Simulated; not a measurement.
# Er2Sb2, a composed functional: a self-consistent calculation at fixed positions

Program: an electronic-structure code (development build), plane waves with its own PAW datasets. The cell is strained, with displaced atoms. It was generated, and needn't be a real material.

## Input

Lengths are in Å, energies in eV and positions fractional. Keys for the starting density, mixing and convergence are left out.

```yaml
crystal:
  lattice:
    - [-3.036612, 0.00142, 2.996676]
    - [3.214899, -0.050146, 3.174963]
    - [-0.051566, 6.125891, -0.048725]
  atoms:
    - { symbol: Er, position: [0.994956, 0.981878, 0.014462] }
    - { symbol: Er, position: [0.468904, 0.51816, 0.530169] }
    - { symbol: Sb, position: [0.001661, 0.002493, 0.49294] }
    - { symbol: Sb, position: [0.491771, 0.482343, 0.996842] }
kpoints:
  mp_grid: { grid: [4, 4, 3], shift: [0.5, 0.0, 0.0] }
magnetization:
  spin_polarized: false
scf:
  occupations: { method: fermi_dirac }
  lower_state_search: "off"
hamiltonian:
  pseudopotentials: { kind: paw }
  xc: { exchange: { rpbe: 0.76, pbe: 0.24 }, correlation: pbe }
basis:
  ecutwfc: 420
```

## Result

- Free energy: -37175.6015 eV per cell, -9293.9004 eV per atom (its zero depends on the PAW datasets)
- Energy extrapolated to zero smearing: -37175.0381 eV per cell
- Valence electrons: 74
- k-points at the start of the run: 24
- Spin: not polarised

Electrons near each atom are the smooth valence density's integral over a sphere (radii in Å: Er 1.40, Sb 1.40). The spheres may overlap, only waves up to 11 Å⁻¹ are summed, and the values aren't ionic charges.

| Atom | Electrons |
|---|---|
| Er 1 | 19.96 |
| Er 2 | 19.98 |
| Sb 3 | 13.27 |
| Sb 4 | 13.28 |

Long-wave Fourier components of the smooth valence density, as its integral over the cell times exp(-iG·r), in electrons:

| h k l | d, Å | Re | Im |
|---|---|---|---|
| 0 0 1 | 6.125 | 0.28 | 1.58 |
| 0 1 0 | 4.517 | 0.07 | 2.58 |
| 1 0 0 | 4.266 | 0.34 | -3.55 |
| 0 1 -1 | 3.675 | 11.4 | 4.23 |
| 0 1 1 | 3.597 | 11.1 | -6.10 |
| 1 0 1 | 3.501 | 11.7 | -1.92 |
| 1 0 -1 | 3.500 | 10.4 | 8.17 |
| 1 -1 0 | 3.122 | 47.4 | 2.81 |
| 1 1 0 | 3.082 | 47.4 | 4.57 |
| 0 0 2 | 3.062 | 46.1 | -6.91 |
| 1 -1 1 | 2.799 | -0.10 | -4.77 |
| 1 1 -1 | 2.770 | 0.06 | 1.29 |
| 1 -1 -1 | 2.763 | 1.66 | -6.79 |
| 1 1 1 | 2.736 | -0.07 | 3.56 |

This state isn't known to be the ground state.
